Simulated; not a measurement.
# Ba2LaCaO6, r2SCAN: a self-consistent calculation at fixed positions

Program: an electronic-structure code (development build), plane waves with its own PAW datasets. The cell is a known structure type with other elements put in, at an estimated volume. It was generated, and needn't be a real material.

## Input

Lengths are in Å, energies in eV and positions fractional. Keys for the starting density, mixing and convergence are left out.

```yaml
crystal:
  lattice:
    - [1.804665, 3.130954, 5.081645]
    - [1.804665, -3.130954, 5.081645]
    - [3.609496, 0.0, -5.081645]
  atoms:
    - { symbol: Ba, position: [0.2524, 0.2524, 0.7546] }
    - { symbol: Ba, position: [0.7476, 0.7476, 0.2454] }
    - { symbol: La, position: [0.0, 0.0, 0.0] }
    - { symbol: Ca, position: [0.5, 0.5, 0.5] }
    - { symbol: O, position: [0.281, 0.281, 0.356] }
    - { symbol: O, position: [0.719, 0.719, 0.644] }
    - { symbol: O, position: [0.274, 0.758, 0.7323] }
    - { symbol: O, position: [0.242, 0.726, 0.2677] }
    - { symbol: O, position: [0.726, 0.242, 0.2677] }
    - { symbol: O, position: [0.758, 0.274, 0.7323] }
kpoints:
  mp_grid: { grid: [4, 4, 4], shift: [0.5, 0.5, 0.5] }
magnetization:
  spin_polarized: false
scf:
  occupations: { method: cold, width: 0.2603 }
  lower_state_search: "off"
hamiltonian:
  pseudopotentials: { kind: paw }
  xc: r2scan
basis:
  ecutwfc: 500
```

## Result

- Free energy: -23432.1146 eV per cell, -2343.2115 eV per atom (its zero depends on the PAW datasets)
- Energy extrapolated to zero smearing: -23432.1354 eV per cell
- Valence electrons: 77
- k-points at the start of the run: 20
- Spin: not polarised

Electrons near each atom are the smooth valence density's integral over a sphere (radii in Å: Ba 1.40, La 1.40, Ca 1.40, O 0.95). The spheres may overlap, only waves up to 11 Å⁻¹ are summed, and the values aren't ionic charges.

| Atom | Electrons |
|---|---|
| Ba 1 | 7.31 |
| Ba 2 | 7.31 |
| La 3 | 8.27 |
| Ca 4 | 9.80 |
| O 5 | 5.57 |
| O 6 | 5.57 |
| O 7 | 5.57 |
| O 8 | 5.57 |
| O 9 | 5.57 |
| O 10 | 5.57 |

Long-wave Fourier components of the smooth valence density, as its integral over the cell times exp(-iG·r), in electrons:

| h k l | d, Å | Re | Im |
|---|---|---|---|
| 0 1 0 | 5.107 | -4.01 | 0.00 |
| 1 0 0 | 5.107 | -4.01 | 0.00 |
| 0 0 1 | 5.102 | -9.63 | 0.00 |
| 1 1 -1 | 5.082 | -4.36 | 0.00 |
| 0 1 -1 | 4.418 | 12.3 | 0.00 |
| 1 0 -1 | 4.418 | 12.3 | 0.00 |
| 1 1 0 | 4.414 | 13.6 | 0.00 |
| 1 -1 0 | 3.131 | 8.37 | 0.00 |
| 1 0 1 | 3.127 | 11.5 | 0.00 |
| 0 1 1 | 3.127 | 11.5 | 0.00 |
| 1 2 -1 | 3.118 | 8.59 | 0.00 |
| 2 1 -1 | 3.118 | 8.59 | 0.00 |
| 1 1 -2 | 3.116 | 5.89 | 0.00 |
| 1 -1 1 | 2.668 | -5.02 | 0.00 |

This state isn't known to be the ground state.
